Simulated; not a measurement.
# H3CaNi, r2SCAN with spin-orbit coupling: a self-consistent calculation at fixed positions

Program: an electronic-structure code (development build), plane waves with its own PAW datasets. The cell matches entry 1528847 of the Crystallography Open Database, at 1.048 times its volume per atom.

## Input

Lengths are in Å, energies in eV and positions fractional. Keys for the starting density, mixing and convergence are left out.

```yaml
crystal:
  lattice:
    - [3.606375, 0.0, 0.0]
    - [0.0, 3.606375, 0.0]
    - [0.0, 0.0, 3.606375]
  atoms:
    - { symbol: H, position: [0.5, 0.0, 0.0] }
    - { symbol: H, position: [0.0, 0.5, 0.0] }
    - { symbol: H, position: [0.0, 0.0, 0.5] }
    - { symbol: Ca, position: [0.5, 0.5, 0.5] }
    - { symbol: Ni, position: [0.0, 0.0, 0.0], spin: 2, spin_axis: [1.0, 0.0, 0.0] }
kpoints:
  mp_grid: { grid: [5, 5, 5], shift: [0.5, 0.5, 0.5] }
magnetization:
  noncollinear: true
  spin_orbit: true
scf:
  occupations: { method: gaussian, width: 0.0308 }
hamiltonian:
  pseudopotentials: { kind: paw_fr }
  xc: r2scan
basis:
  ecutwfc: 500
```

## Result

- Free energy: -7715.2019 eV per cell, -1543.0404 eV per atom (its zero depends on the PAW datasets)
- Energy extrapolated to zero smearing: -7715.2015 eV per cell
- Valence electrons: 31
- k-points at the start of the run: 18
- Spin: spinor wavefunctions
- Total spin moment of the cell: about (0.2, 0.0, 0.0) μB

Electrons near each atom are the smooth valence density's integral over a sphere (radii in Å: H 0.66, Ca 1.40, Ni 1.38). The spheres may overlap, only waves up to 11 Å⁻¹ are summed, and the values aren't ionic charges. The spin moments are the program's own, under a smooth weight round each atom that overlaps its neighbours', so an atom can show some of a neighbour's spin and they needn't add up to the total.

| Atom | Electrons | Spin moment (x, y, z), μB |
|---|---|---|
| H 1 | 0.68 | 0.03, 0.00, 0.00 |
| H 2 | 0.68 | 0.03, 0.00, 0.00 |
| H 3 | 0.68 | 0.03, 0.00, 0.00 |
| Ca 4 | 8.50 | 0.01, 0.00, 0.00 |
| Ni 5 | 17.79 | 0.13, 0.00, 0.00 |

Long-wave Fourier components of the smooth valence density, as its integral over the cell times exp(-iG·r), in electrons:

| h k l | d, Å | Re | Im |
|---|---|---|---|
| 0 0 1 | 3.606 | 9.13 | 0.00 |
| 0 1 0 | 3.606 | 9.13 | 0.00 |
| 1 0 0 | 3.606 | 9.13 | 0.00 |
| 0 1 1 | 2.550 | 16.7 | 0.00 |
| 0 1 -1 | 2.550 | 16.7 | 0.00 |
| 1 0 1 | 2.550 | 16.7 | 0.00 |
| 1 0 -1 | 2.550 | 16.7 | 0.00 |
| 1 1 0 | 2.550 | 16.7 | 0.00 |
| 1 -1 0 | 2.550 | 16.7 | 0.00 |
| 1 1 1 | 2.082 | 5.58 | 0.00 |
| 1 1 -1 | 2.082 | 5.58 | 0.00 |
| 1 -1 1 | 2.082 | 5.58 | 0.00 |
| 1 -1 -1 | 2.082 | 5.58 | 0.00 |
| 0 0 2 | 1.803 | 13.7 | 0.00 |

This state isn't known to be the ground state.
